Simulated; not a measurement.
# Br4Se4Cl, r2SCAN: a self-consistent calculation at fixed positions

Program: an electronic-structure code (development build), plane waves with its own PAW datasets. The cell is a crystal's, with a point defect. It was generated, and needn't be a real material.

## Input

Lengths are in Å, energies in eV and positions fractional. Keys for the starting density, mixing and convergence are left out.

```yaml
crystal:
  lattice:
    - [-14.409952, 0.750729, 0.552721]
    - [0.075646, -3.494642, 2.801935]
    - [-0.284217, 3.515764, 2.828767]
  atoms:
    - { symbol: Br, position: [0.852405, 0.914365, 0.003446] }
    - { symbol: Br, position: [0.18898, 0.047459, 0.921778] }
    - { symbol: Br, position: [0.664262, 0.415339, 0.512347] }
    - { symbol: Br, position: [0.333993, 0.548592, 0.419443] }
    - { symbol: Se, position: [0.939936, 0.156922, 0.398684] }
    - { symbol: Se, position: [0.045476, 0.480839, 0.164276] }
    - { symbol: Se, position: [0.561541, 0.706061, 0.922835] }
    - { symbol: Se, position: [0.444543, 0.94772, 0.655023] }
    - { symbol: Cl, position: [0.992708, 0.725746, 0.745504] }
kpoints:
  mp_grid: { grid: [2, 4, 4], shift: [0.5, 0.0, 0.0] }
magnetization:
  spin_polarized: false
scf:
  occupations: { method: fermi_dirac }
  lower_state_search: "off"
hamiltonian:
  pseudopotentials: { kind: paw }
  xc: r2scan
basis:
  ecutwfc: 500
```

## Result

- Free energy: -34164.0863 eV per cell, -3796.0096 eV per atom (its zero depends on the PAW datasets)
- Energy extrapolated to zero smearing: -34164.0178 eV per cell
- Valence electrons: 99
- k-points at the start of the run: 16
- Spin: not polarised

Electrons near each atom are the smooth valence density's integral over a sphere (radii in Å: Br 1.40, Se 1.40, Cl 1.28). The spheres may overlap, only waves up to 11 Å⁻¹ are summed, and the values aren't ionic charges.

| Atom | Electrons |
|---|---|
| Br 1 | 6.14 |
| Br 2 | 5.90 |
| Br 3 | 6.02 |
| Br 4 | 5.92 |
| Se 5 | 14.92 |
| Se 6 | 14.74 |
| Se 7 | 14.73 |
| Se 8 | 14.66 |
| Cl 9 | 6.28 |

Long-wave Fourier components of the smooth valence density, as its integral over the cell times exp(-iG·r), in electrons:

| h k l | d, Å | Re | Im |
|---|---|---|---|
| 1 0 0 | 14.323 | 6.79 | 1.25 |
| 2 0 0 | 7.161 | 39.1 | 3.23 |
| 3 0 0 | 4.774 | 8.28 | 7.31 |
| 0 0 1 | 4.381 | 0.29 | 3.11 |
| 0 1 0 | 4.374 | 2.29 | 9.17 |
| 1 0 1 | 4.341 | 1.94 | -26.4 |
| 1 -1 0 | 4.190 | -6.74 | 20.5 |
| 1 1 0 | 4.176 | -6.46 | -20.4 |
| 1 0 -1 | 4.052 | 0.09 | 26.6 |
| 2 0 1 | 3.960 | 0.27 | -18.9 |
| 2 -1 0 | 3.743 | -5.67 | 13.0 |
| 2 1 0 | 3.722 | 6.31 | 28.4 |
| 4 0 0 | 3.581 | 5.31 | 3.39 |
| 2 0 -1 | 3.548 | 0.77 | -21.0 |

This state isn't known to be the ground state.
